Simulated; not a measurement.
# IrNSi2Sm, a composed functional: a self-consistent calculation at fixed positions

Program: an electronic-structure code (development build), plane waves with its own PAW datasets. The cell is a crystal's, with a point defect. It was generated, and needn't be a real material.

## Input

Lengths are in Å, energies in eV and positions fractional. Keys for the starting density, mixing and convergence are left out.

```yaml
crystal:
  lattice:
    - [0.00135, 3.918821, -0.004363]
    - [3.96959, 0.00135, 0.004058]
    - [1.980468, 1.965464, -4.843128]
  atoms:
    - { symbol: Ir, position: [0.742098, 0.325979, 0.47891] }
    - { symbol: "N", position: [0.246122, 0.721533, 0.540318] }
    - { symbol: Si, position: [0.305679, 0.378401, 0.196586] }
    - { symbol: Si, position: [0.683643, 0.720753, 0.748578] }
    - { symbol: Sm, position: [0.033037, 0.996949, 0.009107] }
kpoints:
  mp_grid: { grid: [5, 5, 4], shift: [0.0, 0.5, 0.5] }
magnetization:
  spin_polarized: false
scf:
  occupations: { method: gaussian, width: 0.0207 }
  lower_state_search: "off"
hamiltonian:
  pseudopotentials: { kind: paw }
  xc: { exchange: pbe, correlation: lda }
basis:
  ecutwfc: 420
```

## Result

- Free energy: -22024.8360 eV per cell, -4404.9672 eV per atom (its zero depends on the PAW datasets)
- Energy extrapolated to zero smearing: -22024.8334 eV per cell
- Valence electrons: 46
- k-points at the start of the run: 50
- Spin: not polarised

Electrons near each atom are the smooth valence density's integral over a sphere (radii in Å: Ir 1.40, N 1.02, Si 1.40, Sm 1.40). The spheres may overlap, only waves up to 11 Å⁻¹ are summed, and the values aren't ionic charges.

| Atom | Electrons |
|---|---|
| Ir 1 | 16.36 |
| N 2 | 4.56 |
| Si 3 | 4.05 |
| Si 4 | 3.91 |
| Sm 5 | 14.01 |

Long-wave Fourier components of the smooth valence density, as its integral over the cell times exp(-iG·r), in electrons:

| h k l | d, Å | Re | Im |
|---|---|---|---|
| 0 0 1 | 4.843 | -4.71 | -1.35 |
| 0 1 0 | 3.676 | 2.70 | -6.09 |
| 0 1 1 | 3.670 | 10.7 | 7.44 |
| 1 0 1 | 3.636 | 9.57 | -11.3 |
| 1 0 0 | 3.630 | 8.32 | 5.68 |
| 1 1 1 | 2.790 | -3.19 | 0.86 |
| 1 -1 0 | 2.788 | -1.76 | -5.31 |
| 0 1 -1 | 2.507 | 13.7 | 4.13 |
| 0 1 2 | 2.502 | 6.44 | -5.86 |
| 1 0 2 | 2.495 | 2.86 | 2.84 |
| 1 0 -1 | 2.489 | 6.37 | -6.44 |
| 0 0 2 | 2.421 | 15.9 | -0.33 |
| 1 -1 1 | 2.419 | 15.4 | 1.89 |
| 1 1 2 | 2.417 | 17.6 | -4.03 |

A later search on this cell and these settings reached a state 11 meV per atom lower, so the state above isn't the ground state.
